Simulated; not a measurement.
# I2Te2Br2, a composed functional: a self-consistent calculation at fixed positions

Program: an electronic-structure code (development build), plane waves with its own PAW datasets. The cell is a known structure type with other elements put in, at an estimated volume. It was generated, and needn't be a real material.

## Input

Lengths are in Å, energies in eV and positions fractional. Keys for the starting density, mixing and convergence are left out.

```yaml
crystal:
  lattice:
    - [4.494254, 0.0, 0.0]
    - [0.0, 4.008089, 0.0]
    - [0.0, 0.0, 9.600099]
  atoms:
    - { symbol: I, position: [0.0, 0.5, 0.113] }
    - { symbol: I, position: [0.5, 0.0, 0.887] }
    - { symbol: Te, position: [0.0, 0.0, 0.98] }
    - { symbol: Te, position: [0.5, 0.5, 0.02] }
    - { symbol: Br, position: [0.0, 0.0, 0.336] }
    - { symbol: Br, position: [0.5, 0.5, 0.664] }
kpoints:
  mp_grid: { grid: [4, 5, 2], shift: [0.0, 0.5, 0.5] }
magnetization:
  spin_polarized: false
scf:
  occupations: { method: fermi_dirac }
  lower_state_search: "off"
hamiltonian:
  pseudopotentials: { kind: paw }
  xc: { exchange: r2scan, correlation: pbesol }
basis:
  ecutwfc: 500
```

## Result

- Free energy: -34658.7733 eV per cell, -5776.4622 eV per atom (its zero depends on the PAW datasets)
- Energy extrapolated to zero smearing: -34658.7225 eV per cell
- Valence electrons: 80
- k-points at the start of the run: 9
- Spin: not polarised

Electrons near each atom are the smooth valence density's integral over a sphere (radii in Å: I 1.40, Te 1.40, Br 1.40). The spheres may overlap, only waves up to 11 Å⁻¹ are summed, and the values aren't ionic charges.

| Atom | Electrons |
|---|---|
| I 1 | 15.93 |
| I 2 | 15.93 |
| Te 3 | 15.27 |
| Te 4 | 15.27 |
| Br 5 | 6.08 |
| Br 6 | 6.08 |

Long-wave Fourier components of the smooth valence density, as its integral over the cell times exp(-iG·r), in electrons:

| h k l | d, Å | Re | Im |
|---|---|---|---|
| 0 0 1 | 9.600 | 47.0 | 0.00 |
| 0 0 2 | 4.800 | 23.8 | 0.00 |
| 1 0 1 | 4.070 | 0.00 | -20.6 |
| 1 0 -1 | 4.070 | 0.00 | 20.6 |
| 0 1 1 | 3.699 | 0.00 | 11.0 |
| 0 1 -1 | 3.699 | 0.00 | -11.0 |
| 1 0 2 | 3.281 | 0.00 | -10.4 |
| 1 0 -2 | 3.281 | 0.00 | 10.4 |
| 0 0 3 | 3.200 | 14.0 | 0.00 |
| 0 1 2 | 3.077 | 0.00 | 30.3 |
| 0 1 -2 | 3.077 | 0.00 | -30.3 |
| 1 1 0 | 2.991 | 4.40 | 0.00 |
| 1 -1 0 | 2.991 | 4.40 | 0.00 |
| 1 1 1 | 2.856 | 0.63 | 0.00 |

This state isn't known to be the ground state.
